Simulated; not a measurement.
# F12Ag2Pd2, a composed functional: a self-consistent calculation at fixed positions

Program: an electronic-structure code (development build), plane waves with its own PAW datasets. The cell is strained, with displaced atoms. It was generated, and needn't be a real material.

## Input

Lengths are in Å, energies in eV and positions fractional. Keys for the starting density, mixing and convergence are left out.

```yaml
crystal:
  lattice:
    - [2.403915, 4.461961, 0.124557]
    - [-4.862338, -0.079908, -0.042381]
    - [-2.132733, -1.100823, 9.063933]
  atoms:
    - { symbol: F, position: [0.347864, 0.934018, 0.134421] }
    - { symbol: F, position: [0.632884, 0.045327, 0.868714] }
    - { symbol: F, position: [0.028997, 0.477992, 0.37072] }
    - { symbol: F, position: [0.957864, 0.528753, 0.623578] }
    - { symbol: Ag, position: [0.50488, 0.49025, 0.506673] }
    - { symbol: F, position: [0.771216, 0.876223, 0.372798] }
    - { symbol: F, position: [0.2373, 0.125372, 0.630383] }
    - { symbol: Ag, position: [0.008505, 0.001274, 0.002549] }
    - { symbol: F, position: [0.445666, 0.189393, 0.371791] }
    - { symbol: F, position: [0.573871, 0.825301, 0.632624] }
    - { symbol: F, position: [0.977643, 0.269087, 0.129598] }
    - { symbol: F, position: [0.032656, 0.752046, 0.870243] }
    - { symbol: F, position: [0.658254, 0.539491, 0.14321] }
    - { symbol: F, position: [0.333759, 0.425799, 0.863294] }
    - { symbol: Pd, position: [0.698956, 0.234254, 0.250568] }
    - { symbol: Pd, position: [0.308483, 0.796547, 0.749842] }
kpoints:
  mp_grid: { grid: [4, 4, 2], shift: [0.0, 0.5, 0.0] }
magnetization:
  spin_polarized: false
scf:
  occupations: { method: gaussian, width: 0.115 }
  lower_state_search: "off"
hamiltonian:
  pseudopotentials: { kind: paw }
  xc: { exchange: { b88: 0.7, slater: 0.3 }, correlation: vwn5 }
basis:
  ecutwfc: 420
```

## Result

- Free energy: -38891.9081 eV per cell, -2430.7443 eV per atom (its zero depends on the PAW datasets)
- Energy extrapolated to zero smearing: -38891.8524 eV per cell
- Valence electrons: 158
- k-points at the start of the run: 16
- Spin: not polarised

Electrons near each atom are the smooth valence density's integral over a sphere (radii in Å: F 0.96, Ag 1.40, Pd 1.40). The spheres may overlap, only waves up to 11 Å⁻¹ are summed, and the values aren't ionic charges.

| Atom | Electrons |
|---|---|
| F 1 | 6.70 |
| F 2 | 6.74 |
| F 3 | 6.71 |
| F 4 | 6.68 |
| Ag 5 | 18.30 |
| F 6 | 6.70 |
| F 7 | 6.77 |
| Ag 8 | 18.19 |
| F 9 | 6.81 |
| F 10 | 6.76 |
| F 11 | 6.75 |
| F 12 | 6.77 |
| F 13 | 6.87 |
| F 14 | 6.69 |
| Pd 15 | 18.98 |
| Pd 16 | 18.47 |

Long-wave Fourier components of the smooth valence density, as its integral over the cell times exp(-iG·r), in electrons:

| h k l | d, Å | Re | Im |
|---|---|---|---|
| 0 0 1 | 9.105 | -1.13 | 0.26 |
| 0 0 2 | 4.552 | -3.75 | -1.54 |
| 1 0 0 | 4.404 | -9.35 | 0.01 |
| 0 1 0 | 4.194 | 6.33 | -2.00 |
| 1 -1 -1 | 4.176 | 4.94 | -0.16 |
| 1 -1 0 | 4.158 | -3.13 | -5.75 |
| 1 0 -1 | 4.118 | -4.51 | -1.02 |
| 0 1 1 | 4.049 | -3.63 | 3.96 |
| 1 0 1 | 3.827 | 56.5 | -4.79 |
| 0 1 -1 | 3.608 | 57.3 | -2.91 |
| 1 -1 -2 | 3.514 | 53.3 | 0.98 |
| 1 -1 1 | 3.482 | -6.39 | 2.17 |
| 0 1 2 | 3.346 | -3.53 | 0.99 |
| 1 0 -2 | 3.324 | 11.6 | -0.80 |

This state isn't known to be the ground state.
